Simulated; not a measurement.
# NdIn3, PBE: a self-consistent calculation at fixed positions

Program: an electronic-structure code (development build), plane waves with its own PAW datasets. The cell is disordered. It was generated, and needn't be a real material.

## Input

Lengths are in Å, energies in eV and positions fractional. Keys for the starting density, mixing and convergence are left out.

```yaml
crystal:
  lattice:
    - [4.923419, -0.19909, -0.686676]
    - [0.721662, 4.615749, -0.47003]
    - [-0.402403, 0.240052, 4.810254]
  atoms:
    - { symbol: Nd, position: [0.556474, 0.122083, 0.680399] }
    - { symbol: In, position: [0.122544, 0.695183, 0.474324] }
    - { symbol: In, position: [0.973269, 0.560485, 0.923813] }
    - { symbol: In, position: [0.55189, 0.575643, 0.203105] }
kpoints:
  mp_grid: { grid: [4, 4, 4], shift: [0.0, 0.0, 0.0] }
magnetization:
  spin_polarized: false
scf:
  occupations: { method: fermi_dirac }
  lower_state_search: "off"
hamiltonian:
  pseudopotentials: { kind: paw }
  xc: pbe
basis:
  ecutwfc: 420
```

## Result

- Free energy: -24121.9979 eV per cell, -6030.4995 eV per atom (its zero depends on the PAW datasets)
- Energy extrapolated to zero smearing: -24121.6642 eV per cell
- Valence electrons: 53
- k-points at the start of the run: 36
- Spin: not polarised

Electrons near each atom are the smooth valence density's integral over a sphere (radii in Å: Nd 1.40, In 1.40). The spheres may overlap, only waves up to 11 Å⁻¹ are summed, and the values aren't ionic charges.

| Atom | Electrons |
|---|---|
| Nd 1 | 11.55 |
| In 2 | 11.72 |
| In 3 | 11.72 |
| In 4 | 11.65 |

Long-wave Fourier components of the smooth valence density, as the integral over the cell of the density times exp(-iG·r), in electrons:

| h k l | d, Å | Re | Im |
|---|---|---|---|
| 1 0 0 | 4.819 | -1.63 | 1.35 |
| 0 0 1 | 4.710 | -2.24 | 2.26 |
| 0 1 0 | 4.654 | -14.7 | 11.0 |
| 1 0 -1 | 3.803 | 3.91 | 3.00 |
| 1 1 0 | 3.560 | -2.21 | 10.5 |
| 0 1 -1 | 3.373 | -16.7 | -10.5 |
| 0 1 1 | 3.251 | -0.41 | 6.74 |
| 1 -1 0 | 3.170 | -12.3 | -9.23 |
| 1 1 -1 | 3.137 | 3.46 | 2.14 |
| 1 0 1 | 3.054 | 0.63 | 10.0 |
| 1 -1 -1 | 2.785 | 0.88 | 14.3 |
| 1 1 1 | 2.614 | -14.7 | -18.0 |
| 1 -1 1 | 2.498 | 8.39 | -10.8 |
| 2 0 0 | 2.409 | 14.3 | -10.8 |

This state isn't known to be the ground state. Spin polarisation was switched off, and a magnetic state may lie much lower.
